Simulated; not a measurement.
# Ag6Hf4Rb2, PBE: a self-consistent calculation at fixed positions

Program: an electronic-structure code (development build), plane waves with its own PAW datasets. The cell is a known structure type with other elements put in, then strained and with its atoms displaced. It was generated, and needn't be a real material.

## Input

Lengths are in Å, energies in eV and positions fractional. Keys for the starting density, mixing and convergence are left out.

```yaml
crystal:
  lattice:
    - [-0.005405, 4.45278, 0.013952]
    - [8.340102, -2.236659, 0.023754]
    - [3.379297, -0.029685, -8.014992]
  atoms:
    - { symbol: Ag, position: [0.728972, 0.390898, 0.537241] }
    - { symbol: Ag, position: [0.282614, 0.609232, 0.476282] }
    - { symbol: Hf, position: [0.530886, 0.065882, 0.768408] }
    - { symbol: Hf, position: [0.486847, 0.935257, 0.233409] }
    - { symbol: Hf, position: [0.21281, 0.408301, 0.299305] }
    - { symbol: Hf, position: [0.797674, 0.622616, 0.68133] }
    - { symbol: Ag, position: [0.048558, 0.164568, 0.594636] }
    - { symbol: Ag, position: [0.907332, 0.868375, 0.418208] }
    - { symbol: Rb, position: [0.114011, 0.256572, 0.956924] }
    - { symbol: Rb, position: [0.875745, 0.72679, 0.063151] }
    - { symbol: Ag, position: [0.56774, 0.166825, 0.36327] }
    - { symbol: Ag, position: [0.388928, 0.819023, 0.637335] }
kpoints:
  mp_grid: { grid: [4, 3, 3], shift: [0.0, 0.0, 0.0] }
magnetization:
  spin_polarized: false
scf:
  occupations: { method: fermi_dirac }
  lower_state_search: "off"
hamiltonian:
  pseudopotentials: { kind: paw }
  xc: pbe
basis:
  ecutwfc: 420
```

## Result

- Free energy: -114952.6754 eV per cell, -9579.3896 eV per atom (its zero depends on the PAW datasets)
- Energy extrapolated to zero smearing: -114952.4966 eV per cell
- Valence electrons: 236
- k-points at the start of the run: 19
- Spin: not polarised

Electrons near each atom are the smooth valence density's integral over a sphere (radii in Å: Ag 1.40, Hf 1.40, Rb 1.40). The spheres may overlap, only waves up to 11 Å⁻¹ are summed, and the values aren't ionic charges.

| Atom | Electrons |
|---|---|
| Ag 1 | 18.37 |
| Ag 2 | 18.38 |
| Hf 3 | 23.93 |
| Hf 4 | 23.96 |
| Hf 5 | 23.87 |
| Hf 6 | 24.05 |
| Ag 7 | 18.38 |
| Ag 8 | 18.43 |
| Rb 9 | 7.51 |
| Rb 10 | 7.52 |
| Ag 11 | 18.21 |
| Ag 12 | 18.33 |

Long-wave Fourier components of the smooth valence density, as its integral over the cell times exp(-iG·r), in electrons:

| h k l | d, Å | Re | Im |
|---|---|---|---|
| 0 0 1 | 8.027 | -86.0 | 0.72 |
| 0 1 0 | 7.694 | 15.3 | 1.97 |
| 0 1 1 | 7.082 | 6.93 | -2.09 |
| 0 1 -1 | 4.720 | 21.6 | -3.22 |
| 0 1 2 | 4.302 | -3.94 | 7.12 |
| 1 0 0 | 4.277 | -25.0 | 2.70 |
| 1 -1 0 | 4.277 | -31.6 | 7.64 |
| 0 2 1 | 4.147 | 58.3 | -11.1 |
| 0 0 2 | 4.014 | -24.2 | -7.67 |
| 1 -1 -1 | 3.965 | -22.9 | -0.54 |
| 1 0 1 | 3.944 | -28.3 | 1.47 |
| 0 2 0 | 3.847 | 5.75 | -2.81 |
| 1 0 -1 | 3.626 | 22.9 | -6.98 |
| 1 -1 1 | 3.609 | 32.1 | -3.82 |

This state isn't known to be the ground state.
